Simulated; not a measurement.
# S4Na8, PBEsol: a self-consistent calculation at fixed positions

Program: an electronic-structure code (development build), plane waves with its own PAW datasets. The cell matches entry 2106220 of the Crystallography Open Database, at 0.995 times its volume per atom.

## Input

Lengths are in Å, energies in eV and positions fractional. Keys for the starting density, mixing and convergence are left out.

```yaml
crystal:
  lattice:
    - [6.69509601, 0.0, 0.0]
    - [0.0, 4.11268758, 0.0]
    - [0.0, 0.0, 8.01075675]
  atoms:
    - { symbol: S, position: [0.2457, 0.25, 0.8843] }
    - { symbol: S, position: [0.2543, 0.75, 0.3843] }
    - { symbol: S, position: [0.7457, 0.25, 0.6157] }
    - { symbol: S, position: [0.7543, 0.75, 0.1157] }
    - { symbol: Na, position: [0.1517, 0.25, 0.5758] }
    - { symbol: Na, position: [0.3483, 0.75, 0.0758] }
    - { symbol: Na, position: [0.6517, 0.25, 0.9242] }
    - { symbol: Na, position: [0.8483, 0.75, 0.4242] }
    - { symbol: Na, position: [0.0173, 0.25, 0.1851] }
    - { symbol: Na, position: [0.4827, 0.75, 0.6851] }
    - { symbol: Na, position: [0.5173, 0.25, 0.3149] }
    - { symbol: Na, position: [0.9827, 0.75, 0.8149] }
kpoints:
  mp_grid: { grid: [3, 5, 3], shift: [0.0, 0.5, 0.0] }
magnetization:
  spin_polarized: false
scf:
  occupations: { method: fermi_dirac }
  lower_state_search: "off"
hamiltonian:
  pseudopotentials: { kind: paw }
  xc: pbesol
basis:
  ecutwfc: 420
```

## Result

- Free energy: -15358.4719 eV per cell, -1279.8727 eV per atom (its zero depends on the PAW datasets)
- Energy extrapolated to zero smearing: -15358.4719 eV per cell
- Valence electrons: 96
- k-points at the start of the run: 12
- Spin: not polarised

Electrons near each atom are the smooth valence density's integral over a sphere (radii in Å: S 1.32, Na 1.40). The spheres may overlap, only waves up to 11 Å⁻¹ are summed, and the values aren't ionic charges.

| Atom | Electrons |
|---|---|
| S 1 | 5.37 |
| S 2 | 5.37 |
| S 3 | 5.37 |
| S 4 | 5.37 |
| Na 5 | 8.51 |
| Na 6 | 8.51 |
| Na 7 | 8.51 |
| Na 8 | 8.51 |
| Na 9 | 8.34 |
| Na 10 | 8.34 |
| Na 11 | 8.34 |
| Na 12 | 8.34 |

Long-wave Fourier components of the smooth valence density, as its integral over the cell times exp(-iG·r), in electrons:

| h k l | d, Å | Re | Im |
|---|---|---|---|
| 1 0 1 | 5.137 | -3.37 | 0.00 |
| 1 0 -1 | 5.137 | -3.37 | 0.00 |
| 0 0 2 | 4.005 | -1.19 | 0.00 |
| 0 1 1 | 3.659 | -3.40 | 0.00 |
| 0 1 -1 | 3.659 | 3.40 | 0.00 |
| 1 0 2 | 3.437 | -7.44 | 0.00 |
| 1 0 -2 | 3.437 | 7.44 | 0.00 |
| 2 0 0 | 3.348 | 5.04 | 0.00 |
| 1 1 1 | 3.211 | 9.61 | 0.00 |
| 1 1 -1 | 3.211 | 9.61 | 0.00 |
| 1 -1 1 | 3.211 | -9.61 | 0.00 |
| 1 -1 -1 | 3.211 | -9.61 | 0.00 |
| 2 0 1 | 3.089 | 6.69 | 0.00 |
| 2 0 -1 | 3.089 | -6.69 | 0.00 |

This state isn't known to be the ground state.
